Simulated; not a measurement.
# Sm4Rh8, PBE: a self-consistent calculation at fixed positions

Program: an electronic-structure code (development build), plane waves with its own PAW datasets. The cell matches entry 1538084 of the Crystallography Open Database, at 1.049 times its volume per atom.

## Input

Lengths are in Å, energies in eV and positions fractional. Keys for the starting density, mixing and convergence are left out.

```yaml
crystal:
  lattice:
    - [3.83022756, 7.66045512, 3.83022756]
    - [3.83022756, 0.0, 3.83022756]
    - [-3.83022756, 0.0, 3.83022756]
  atoms:
    - { symbol: Sm, position: [0.0, 0.0, 0.0], spin: 5.0 }
    - { symbol: Sm, position: [0.5, 0.0, 0.5], spin: 5.0 }
    - { symbol: Sm, position: [0.25, 0.25, 0.0], spin: 5.0 }
    - { symbol: Sm, position: [0.75, 0.25, 0.5], spin: 5.0 }
    - { symbol: Rh, position: [0.125, 0.625, 0.5], spin: 1.0 }
    - { symbol: Rh, position: [0.625, 0.625, 0.0], spin: 1.0 }
    - { symbol: Rh, position: [0.375, 0.625, 0.75], spin: 1.0 }
    - { symbol: Rh, position: [0.875, 0.625, 0.25], spin: 1.0 }
    - { symbol: Rh, position: [0.375, 0.625, 0.25], spin: 1.0 }
    - { symbol: Rh, position: [0.875, 0.625, 0.75], spin: 1.0 }
    - { symbol: Rh, position: [0.125, 0.125, 0.5], spin: 1.0 }
    - { symbol: Rh, position: [0.625, 0.125, 0.0], spin: 1.0 }
kpoints:
  mp_grid: { grid: [3, 4, 4], shift: [0.0, 0.0, 0.0] }
magnetization:
  spin_polarized: true
scf:
  occupations: { method: fermi_dirac }
hamiltonian:
  pseudopotentials: { kind: paw }
  xc: pbe
basis:
  ecutwfc: 420
```

## Result

- Free energy: -84208.0115 eV per cell, -7017.3343 eV per atom (its zero depends on the PAW datasets)
- Energy extrapolated to zero smearing: -84207.4075 eV per cell
- Valence electrons: 200
- k-points at the start of the run: 26 (the crystal's symmetry wasn't imposed)
- Spin: collinear
- Total spin moment of the cell: about 20.9 μB

Electrons near each atom are the smooth valence density's integral over a sphere (radii in Å: Sm 1.40, Rh 1.40). The spheres may overlap, only waves up to 11 Å⁻¹ are summed, and the values aren't ionic charges. The spin moments are the program's own, from other spheres that don't overlap.

| Atom | Electrons | Spin moment, μB |
|---|---|---|
| Sm 1 | 13.81 | 5.51 |
| Sm 2 | 13.81 | 5.52 |
| Sm 3 | 13.81 | 5.52 |
| Sm 4 | 13.81 | 5.51 |
| Rh 5 | 16.28 | -0.26 |
| Rh 6 | 16.28 | -0.26 |
| Rh 7 | 16.28 | -0.26 |
| Rh 8 | 16.28 | -0.26 |
| Rh 9 | 16.28 | -0.26 |
| Rh 10 | 16.28 | -0.26 |
| Rh 11 | 16.28 | -0.25 |
| Rh 12 | 16.28 | -0.25 |

Long-wave Fourier components of the smooth valence density, as its integral over the cell times exp(-iG·r), in electrons:

| h k l | d, Å | Re | Im |
|---|---|---|---|
| 0 1 0 | 4.423 | -15.2 | 15.2 |
| 1 0 1 | 4.423 | -15.2 | 15.2 |
| 1 0 -1 | 4.423 | -15.2 | 15.2 |
| 2 1 0 | 4.423 | -15.2 | -15.2 |
| 0 0 2 | 2.708 | 31.1 | 0.00 |
| 1 -1 1 | 2.708 | 31.1 | 0.00 |
| 1 -1 -1 | 2.708 | 31.1 | 0.00 |
| 2 2 0 | 2.708 | 31.0 | 0.00 |
| 3 1 1 | 2.708 | 31.1 | 0.00 |
| 3 1 -1 | 2.708 | 31.1 | 0.00 |
| 0 1 2 | 2.310 | 36.0 | -36.0 |
| 0 1 -2 | 2.310 | 36.0 | -36.0 |
| 1 2 1 | 2.310 | 36.0 | 36.0 |
| 1 2 -1 | 2.310 | 36.0 | 36.0 |

This state isn't known to be the ground state. An open f shell has many self-consistent states, and a run often ends in a higher one.
